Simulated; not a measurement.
# PbRu, a composed functional: a self-consistent calculation at fixed positions

Program: an electronic-structure code (development build), plane waves with its own PAW datasets. The cell is a known structure type with other elements put in, then strained and with its atoms displaced. It was generated, and needn't be a real material.

## Input

Lengths are in Å, energies in eV and positions fractional. Keys for the starting density, mixing and convergence are left out.

```yaml
crystal:
  lattice:
    - [3.41408, 0.003301, 0.023985]
    - [0.003301, 3.3699, 0.028206]
    - [0.023985, 0.028206, 3.532899]
  atoms:
    - { symbol: Pb, position: [0.031564, 0.137113, 0.996931] }
    - { symbol: Ru, position: [0.537102, 0.561169, 0.417012] }
kpoints:
  mp_grid: { grid: [3, 3, 3], shift: [0, 0, 0] }
magnetization:
  spin_polarized: false
scf:
  occupations: { method: fermi_dirac }
hamiltonian:
  pseudopotentials: { kind: paw }
  xc: { preset: r2scan0, exx: 0.364 }
basis:
  ecutwfc: 500
```

## Result

The hybrid ran on the mesh above. Its free energy and density were then corrected to a 5×5×5 mesh, by adding the change that an r2SCAN run showed between the two meshes.

- Free energy: -17804.2433 eV per cell, -8902.1216 eV per atom (its zero depends on the PAW datasets)
- Valence electrons: 30
- k-points at the start of the run: 14
- Spin: not polarised

Electrons near each atom are the smooth valence density's integral over a sphere (radii in Å: Pb 1.40, Ru 1.40). The spheres may overlap, only waves up to 11 Å⁻¹ are summed, and the values aren't ionic charges.

| Atom | Electrons |
|---|---|
| Pb 1 | 12.06 |
| Ru 2 | 15.03 |

Long-wave Fourier components of the smooth valence density, as its integral over the cell times exp(-iG·r), in electrons:

| h k l | d, Å | Re | Im |
|---|---|---|---|
| 0 0 1 | 3.532 | -0.90 | -5.39 |
| 1 0 0 | 3.414 | -2.25 | 0.84 |
| 0 1 0 | 3.370 | -4.50 | -2.37 |
| 1 0 1 | 2.472 | 13.4 | 1.20 |
| 0 1 1 | 2.458 | 11.7 | -3.29 |
| 1 0 -1 | 2.438 | 11.3 | -6.53 |
| 0 1 -1 | 2.418 | 8.35 | -10.4 |
| 1 1 0 | 2.400 | 8.96 | -9.35 |
| 1 -1 0 | 2.396 | 11.9 | 4.62 |
| 1 1 1 | 2.005 | -3.60 | -3.20 |
| 1 -1 -1 | 1.985 | -1.91 | 4.63 |
| 1 -1 1 | 1.981 | -1.16 | -0.87 |
| 1 1 -1 | 1.966 | -0.38 | 1.42 |
| 0 0 2 | 1.766 | 5.70 | 4.06 |

This state isn't known to be the ground state.
